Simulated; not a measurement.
# AuLi2Sb, PBEsol: a self-consistent calculation at fixed positions

Program: an electronic-structure code (development build), plane waves with its own PAW datasets. The cell is strained, with displaced atoms. It was generated, and needn't be a real material.

## Input

Lengths are in Å, energies in eV and positions fractional. Keys for the starting density, mixing and convergence are left out.

```yaml
crystal:
  lattice:
    - [-0.05193, 3.210115, 2.989503]
    - [2.979206, 0.002071, 2.935502]
    - [3.084405, 3.261313, -0.103128]
  atoms:
    - { symbol: Au, position: [0.723672, 0.764463, 0.759919] }
    - { symbol: Li, position: [0.509766, 0.474304, 0.507987] }
    - { symbol: Sb, position: [0.011697, 0.977597, 0.992292] }
    - { symbol: Li, position: [0.238184, 0.275303, 0.229969] }
kpoints:
  mp_grid: { grid: [5, 5, 5], shift: [0.5, 0.5, 0.0] }
magnetization:
  spin_polarized: false
scf:
  occupations: { method: methfessel_paxton, width: 0.0129 }
  lower_state_search: "off"
hamiltonian:
  pseudopotentials: { kind: paw }
  xc: pbesol
basis:
  ecutwfc: 420
```

## Result

- Free energy: -19822.8454 eV per cell, -4955.7114 eV per atom (its zero depends on the PAW datasets)
- Energy extrapolated to zero smearing: -19822.8454 eV per cell
- Valence electrons: 40
- k-points at the start of the run: 63
- Spin: not polarised

Electrons near each atom are the smooth valence density's integral over a sphere (radii in Å: Au 1.40, Li 1.40, Sb 1.40). The spheres may overlap, only waves up to 11 Å⁻¹ are summed, and the values aren't ionic charges.

| Atom | Electrons |
|---|---|
| Au 1 | 18.13 |
| Li 2 | 3.01 |
| Sb 3 | 13.44 |
| Li 4 | 3.03 |

Long-wave Fourier components of the smooth valence density, as the integral over the cell of the density times exp(-iG·r), in electrons:

| h k l | d, Å | Re | Im |
|---|---|---|---|
| 0 0 1 | 3.679 | 9.37 | 12.2 |
| 1 0 0 | 3.602 | 6.05 | 10.6 |
| 1 1 1 | 3.513 | 8.00 | -10.2 |
| 0 1 0 | 3.511 | 8.78 | 12.3 |
| 1 0 1 | 3.234 | -2.90 | -2.17 |
| 0 1 1 | 3.054 | -2.87 | 3.81 |
| 1 1 0 | 3.011 | -2.79 | 0.09 |
| 1 1 2 | 2.239 | 18.0 | 0.91 |
| 0 1 -1 | 2.220 | 17.8 | 0.26 |
| 1 -1 0 | 2.203 | 17.2 | 0.72 |
| 1 0 -1 | 2.202 | 17.5 | 0.97 |
| 2 1 1 | 2.187 | 17.5 | 1.87 |
| 1 2 1 | 2.091 | 16.3 | 1.08 |
| 1 0 2 | 1.954 | 4.02 | -4.94 |

This state isn't known to be the ground state.
